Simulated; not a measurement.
# Tl2Au6Rb4, PBE: a self-consistent calculation at fixed positions

Program: an electronic-structure code (development build), plane waves with its own PAW datasets. The cell matches entry 4302645 of the Crystallography Open Database, at 1.006 times its volume per atom.

## Input

Lengths are in Å, energies in eV and positions fractional. Keys for the starting density, mixing and convergence are left out.

```yaml
crystal:
  lattice:
    - [5.670243, 0.0, 0.0]
    - [0.0, 6.754077, 0.0]
    - [0.0, 0.0, 9.061508]
  atoms:
    - { symbol: Tl, position: [0.25, 0.5, 0.57444] }
    - { symbol: Tl, position: [0.75, 0.5, 0.42556] }
    - { symbol: Au, position: [0.25, 0.20949, 0.78478] }
    - { symbol: Au, position: [0.25, 0.79051, 0.78478] }
    - { symbol: Au, position: [0.75, 0.79051, 0.21522] }
    - { symbol: Au, position: [0.75, 0.20949, 0.21522] }
    - { symbol: Au, position: [0.0, 0.0, 0.0] }
    - { symbol: Au, position: [0.5, 0.0, 0.0] }
    - { symbol: Rb, position: [0.25, 0.0, 0.3741] }
    - { symbol: Rb, position: [0.75, 0.0, 0.6259] }
    - { symbol: Rb, position: [0.25, 0.5, 0.1328] }
    - { symbol: Rb, position: [0.75, 0.5, 0.8672] }
kpoints:
  mp_grid: { grid: [3, 3, 2], shift: [0.5, 0.0, 0.5] }
magnetization:
  spin_polarized: false
scf:
  occupations: { method: fermi_dirac }
  lower_state_search: "off"
hamiltonian:
  pseudopotentials: { kind: paw }
  xc: pbe
basis:
  ecutwfc: 420
```

## Result

- Free energy: -114856.8245 eV per cell, -9571.4020 eV per atom (its zero depends on the PAW datasets)
- Energy extrapolated to zero smearing: -114856.7975 eV per cell
- Valence electrons: 176
- k-points at the start of the run: 4
- Spin: not polarised

Electrons near each atom are the smooth valence density's integral over a sphere (radii in Å: Tl 1.40, Au 1.40, Rb 1.40). The spheres may overlap, only waves up to 11 Å⁻¹ are summed, and the values aren't ionic charges.

| Atom | Electrons |
|---|---|
| Tl 1 | 11.34 |
| Tl 2 | 11.34 |
| Au 3 | 17.86 |
| Au 4 | 17.86 |
| Au 5 | 17.86 |
| Au 6 | 17.86 |
| Au 7 | 17.85 |
| Au 8 | 17.85 |
| Rb 9 | 7.47 |
| Rb 10 | 7.47 |
| Rb 11 | 7.47 |
| Rb 12 | 7.47 |

Long-wave Fourier components of the smooth valence density, as its integral over the cell times exp(-iG·r), in electrons:

| h k l | d, Å | Re | Im |
|---|---|---|---|
| 0 0 1 | 9.062 | 29.6 | 0.00 |
| 0 1 0 | 6.754 | 29.0 | 0.00 |
| 0 1 1 | 5.415 | 36.2 | 0.00 |
| 0 1 -1 | 5.415 | 36.2 | 0.00 |
| 1 0 1 | 4.807 | 51.6 | 0.00 |
| 1 0 -1 | 4.807 | -51.6 | 0.00 |
| 0 0 2 | 4.531 | -14.8 | 0.00 |
| 1 1 1 | 3.916 | 6.29 | 0.00 |
| 1 1 -1 | 3.916 | -6.29 | 0.00 |
| 1 -1 1 | 3.916 | 6.29 | 0.00 |
| 1 -1 -1 | 3.916 | -6.29 | 0.00 |
| 0 1 2 | 3.763 | 5.88 | 0.00 |
| 0 1 -2 | 3.763 | 5.88 | 0.00 |
| 1 0 2 | 3.540 | 9.40 | 0.00 |

This state isn't known to be the ground state.
